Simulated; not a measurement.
# BaH2, r2SCAN0: a self-consistent calculation at fixed positions

Program: an electronic-structure code (development build), plane waves with its own PAW datasets. The cell is a known structure type with other elements put in, at an estimated volume. It was generated, and needn't be a real material.

## Input

Lengths are in Å, energies in eV and positions fractional. Keys for the starting density, mixing and convergence are left out.

```yaml
crystal:
  lattice:
    - [0.0, 2.839232, 2.839232]
    - [2.839232, 0.0, 2.839232]
    - [2.839232, 2.839232, 0.0]
  atoms:
    - { symbol: Ba, position: [0.0, 0.0, 0.0] }
    - { symbol: H, position: [0.25, 0.25, 0.25] }
    - { symbol: H, position: [0.75, 0.75, 0.75] }
kpoints:
  mp_grid: { grid: [3, 3, 3], shift: [0, 0, 0] }
magnetization:
  spin_polarized: false
scf:
  occupations: { method: methfessel_paxton, width: 0.2111 }
hamiltonian:
  pseudopotentials: { kind: paw }
  xc: r2scan0
basis:
  ecutwfc: 500
```

## Result

The hybrid ran on the mesh above. Its free energy and density were then corrected to a 6×6×6 mesh, by adding the change that an r2SCAN run showed between the two meshes.

- Free energy: -5997.6717 eV per cell, -1999.2239 eV per atom (its zero depends on the PAW datasets)
- Valence electrons: 12
- k-points at the start of the run: 4
- Spin: not polarised

Electrons near each atom are the smooth valence density's integral over a sphere (radii in Å: Ba 1.40, H 0.66). The spheres may overlap, only waves up to 11 Å⁻¹ are summed, and the values aren't ionic charges.

| Atom | Electrons |
|---|---|
| Ba 1 | 7.46 |
| H 2 | 0.72 |
| H 3 | 0.72 |

Long-wave Fourier components of the smooth valence density, as the integral over the cell of the density times exp(-iG·r), in electrons:

| h k l | d, Å | Re | Im |
|---|---|---|---|
| 0 1 0 | 3.279 | 4.11 | 0.00 |
| 1 0 0 | 3.279 | 4.11 | 0.00 |
| 1 1 1 | 3.279 | 4.11 | 0.00 |
| 0 0 1 | 3.279 | 4.11 | 0.00 |
| 0 1 1 | 2.839 | 1.37 | 0.00 |
| 1 0 1 | 2.839 | 1.37 | 0.00 |
| 1 1 0 | 2.839 | 1.37 | 0.00 |
| 0 1 -1 | 2.008 | 2.07 | 0.00 |
| 1 0 -1 | 2.008 | 2.07 | 0.00 |
| 1 1 2 | 2.008 | 2.07 | 0.00 |
| 1 2 1 | 2.008 | 2.07 | 0.00 |
| 1 -1 0 | 2.008 | 2.07 | 0.00 |
| 2 1 1 | 2.008 | 2.07 | 0.00 |
| 0 1 2 | 1.712 | 0.21 | 0.00 |

This state isn't known to be the ground state.
